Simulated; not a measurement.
# O2ClSc, revPBE: a self-consistent calculation at fixed positions

Program: an electronic-structure code (development build), plane waves with its own PAW datasets. The cell is a known structure type with other elements put in, then strained and with its atoms displaced. It was generated, and needn't be a real material.

## Input

Lengths are in Å, energies in eV and positions fractional. Keys for the starting density, mixing and convergence are left out.

```yaml
crystal:
  lattice:
    - [-0.118502, 3.091312, 3.021049]
    - [2.939121, -0.141863, 3.04441]
    - [2.823357, 2.998909, -0.026099]
  atoms:
    - { symbol: O, position: [0.277824, 0.266733, 0.188997] }
    - { symbol: O, position: [0.740931, 0.751508, 0.720987] }
    - { symbol: Cl, position: [0.982763, 0.969691, 0.933363] }
    - { symbol: Sc, position: [0.507262, 0.490484, 0.571306] }
kpoints:
  mp_grid: { grid: [5, 5, 5], shift: [0.5, 0.0, 0.5] }
magnetization:
  spin_polarized: false
scf:
  occupations: { method: fermi_dirac, width: 0.1036 }
  lower_state_search: "off"
hamiltonian:
  pseudopotentials: { kind: paw }
  xc: revpbe
basis:
  ecutwfc: 420
```

## Result

- Free energy: -4357.0392 eV per cell, -1089.2598 eV per atom (its zero depends on the PAW datasets)
- Energy extrapolated to zero smearing: -4356.9366 eV per cell
- Valence electrons: 30
- k-points at the start of the run: 63
- Spin: not polarised

Electrons near each atom are the smooth valence density's integral over a sphere (radii in Å: O 0.95, Cl 1.28, Sc 1.40). The spheres may overlap, only waves up to 11 Å⁻¹ are summed, and the values aren't ionic charges.

| Atom | Electrons |
|---|---|
| O 1 | 5.45 |
| O 2 | 5.44 |
| Cl 3 | 6.12 |
| Sc 4 | 9.34 |

Long-wave Fourier components of the smooth valence density, as its integral over the cell times exp(-iG·r), in electrons:

| h k l | d, Å | Re | Im |
|---|---|---|---|
| 0 1 0 | 3.607 | -3.37 | 0.39 |
| 1 0 0 | 3.572 | -3.98 | 0.81 |
| 0 0 1 | 3.427 | -1.51 | 4.97 |
| 1 1 1 | 3.389 | -2.49 | 5.68 |
| 1 0 1 | 3.109 | -0.16 | -3.34 |
| 1 1 0 | 3.046 | 0.85 | 2.15 |
| 0 1 1 | 2.934 | -0.20 | -2.45 |
| 1 -1 0 | 2.221 | 13.3 | -0.67 |
| 0 1 -1 | 2.193 | 12.0 | -0.39 |
| 2 1 1 | 2.158 | 11.7 | -0.03 |
| 1 0 -1 | 2.115 | 11.4 | -0.88 |
| 1 2 1 | 2.111 | 11.4 | 0.41 |
| 1 1 2 | 2.056 | 8.75 | 0.79 |
| 1 -1 1 | 1.912 | -1.98 | 2.32 |

This state isn't known to be the ground state.
